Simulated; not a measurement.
# MnV2O6, PBE: a self-consistent calculation at fixed positions

Program: an electronic-structure code (development build), plane waves with its own PAW datasets. The cell matches entry 2002874 of the Crystallography Open Database, at 1.004 times its volume per atom.

## Input

Lengths are in Å, energies in eV and positions fractional. Keys for the starting density, mixing and convergence are left out.

```yaml
crystal:
  lattice:
    - [0.0, 3.540062, 0.0]
    - [4.651151, -1.770031, 0.0]
    - [2.607078, 0.0, -6.250788]
  atoms:
    - { symbol: Mn, position: [0.0, 0.0, 0.0] }
    - { symbol: V, position: [0.8094, 0.6188, 0.6476] }
    - { symbol: V, position: [0.1906, 0.3812, 0.3524] }
    - { symbol: O, position: [0.657, 0.314, 0.8841] }
    - { symbol: O, position: [0.343, 0.686, 0.1159] }
    - { symbol: O, position: [0.9656, 0.9312, 0.7116] }
    - { symbol: O, position: [0.0344, 0.0688, 0.2884] }
    - { symbol: O, position: [0.6939, 0.3878, 0.436] }
    - { symbol: O, position: [0.3061, 0.6122, 0.564] }
kpoints:
  mp_grid: { grid: [6, 4, 3], shift: [0.0, 0.5, 0.0] }
magnetization:
  spin_polarized: false
scf:
  occupations: { method: fermi_dirac }
  lower_state_search: "off"
hamiltonian:
  pseudopotentials: { kind: paw }
  xc: pbe
basis:
  ecutwfc: 420
```

## Result

- Free energy: -13130.2142 eV per cell, -1458.9127 eV per atom (its zero depends on the PAW datasets)
- Energy extrapolated to zero smearing: -13130.0595 eV per cell
- Valence electrons: 77
- k-points at the start of the run: 36
- Spin: not polarised

Electrons near each atom are the smooth valence density's integral over a sphere (radii in Å: Mn 1.40, V 1.40, O 0.95). The spheres may overlap, only waves up to 11 Å⁻¹ are summed, and the values aren't ionic charges.

| Atom | Electrons |
|---|---|
| Mn 1 | 14.12 |
| V 2 | 14.37 |
| V 3 | 14.37 |
| O 4 | 5.69 |
| O 5 | 5.69 |
| O 6 | 5.71 |
| O 7 | 5.71 |
| O 8 | 5.77 |
| O 9 | 5.77 |

Long-wave Fourier components of the smooth valence density, as its integral over the cell times exp(-iG·r), in electrons:

| h k l | d, Å | Re | Im |
|---|---|---|---|
| 0 0 1 | 6.251 | -4.81 | 0.00 |
| 0 1 1 | 4.421 | 11.6 | 0.00 |
| 0 1 0 | 4.293 | -5.05 | 0.00 |
| 1 0 0 | 3.273 | 17.8 | 0.00 |
| 1 -1 0 | 3.273 | 17.8 | 0.00 |
| 0 1 2 | 3.174 | 26.9 | 0.00 |
| 0 0 2 | 3.125 | 5.03 | 0.00 |
| 1 0 1 | 3.092 | -12.1 | 0.00 |
| 1 -1 -1 | 3.092 | -12.1 | 0.00 |
| 0 1 -1 | 3.035 | 28.7 | 0.00 |
| 1 0 -1 | 2.739 | 18.5 | 0.00 |
| 1 -1 1 | 2.739 | 18.5 | 0.00 |
| 1 0 2 | 2.447 | 0.46 | 0.00 |
| 1 -1 -2 | 2.447 | 0.46 | 0.00 |

This state isn't known to be the ground state.
